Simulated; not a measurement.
# Hf2Fe4, a composed functional: a self-consistent calculation at fixed positions

Program: an electronic-structure code (development build), plane waves with its own PAW datasets. The cell is a known structure type with other elements put in, at an estimated volume. It was generated, and needn't be a real material.

## Input

Lengths are in Å, energies in eV and positions fractional. Keys for the starting density, mixing and convergence are left out.

```yaml
crystal:
  lattice:
    - [0.0, 3.475099, 3.475099]
    - [3.475099, 0.0, 3.475099]
    - [3.475099, 3.475099, 0.0]
  atoms:
    - { symbol: Hf, position: [0.0, 0.0, 0.0] }
    - { symbol: Hf, position: [0.25, 0.25, 0.25] }
    - { symbol: Fe, position: [0.625, 0.625, 0.625], spin: 4.0 }
    - { symbol: Fe, position: [0.125, 0.625, 0.625], spin: 4.0 }
    - { symbol: Fe, position: [0.625, 0.625, 0.125], spin: 4.0 }
    - { symbol: Fe, position: [0.625, 0.125, 0.625], spin: 4.0 }
kpoints:
  mp_grid: { grid: [5, 5, 5], shift: [0, 0, 0] }
magnetization:
  spin_polarized: true
scf:
  occupations: { method: cold, width: 0.0153 }
hamiltonian:
  pseudopotentials: { kind: paw }
  xc:
    exchange: pbe
    correlation: pbe
    exx: { coeff: 0.309, omega: 0.325 }
basis:
  ecutwfc: 420
```

## Result

- Free energy: -49359.0792 eV per cell, -8226.5132 eV per atom (its zero depends on the PAW datasets)
- Energy extrapolated to zero smearing: -49359.0792 eV per cell
- Valence electrons: 116
- k-points at the start of the run: 10
- Spin: collinear
- Total spin moment of the cell: about 8.0 μB

Electrons near each atom are the smooth valence density's integral over a sphere (radii in Å: Hf 1.40, Fe 1.40). The spheres may overlap, only waves up to 11 Å⁻¹ are summed, and the values aren't ionic charges. The spin moments are the program's own, from other spheres that don't overlap.

| Atom | Electrons | Spin moment, μB |
|---|---|---|
| Hf 1 | 24.10 | -0.76 |
| Hf 2 | 24.10 | -0.76 |
| Fe 3 | 16.08 | 2.89 |
| Fe 4 | 16.08 | 2.89 |
| Fe 5 | 16.08 | 2.89 |
| Fe 6 | 16.08 | 2.89 |

Long-wave Fourier components of the smooth valence density, as its integral over the cell times exp(-iG·r), in electrons:

| h k l | d, Å | Re | Im |
|---|---|---|---|
| 0 0 1 | 4.013 | 1.81 | -1.81 |
| 0 1 0 | 4.013 | 1.81 | -1.81 |
| 1 0 0 | 4.013 | 1.81 | -1.81 |
| 1 1 1 | 4.013 | 1.81 | 1.81 |
| 0 1 -1 | 2.457 | 29.9 | 0.00 |
| 1 0 -1 | 2.457 | 29.9 | 0.00 |
| 1 -1 0 | 2.457 | 29.9 | 0.00 |
| 1 1 2 | 2.457 | 29.9 | 0.00 |
| 1 2 1 | 2.457 | 29.9 | 0.00 |
| 2 1 1 | 2.457 | 29.9 | 0.00 |
| 1 -1 1 | 2.096 | 25.1 | -25.1 |
| 1 -1 -1 | 2.096 | 25.1 | 25.1 |
| 0 2 1 | 2.096 | 25.1 | 25.1 |
| 1 1 -1 | 2.096 | 25.1 | -25.1 |

This state isn't known to be the ground state.
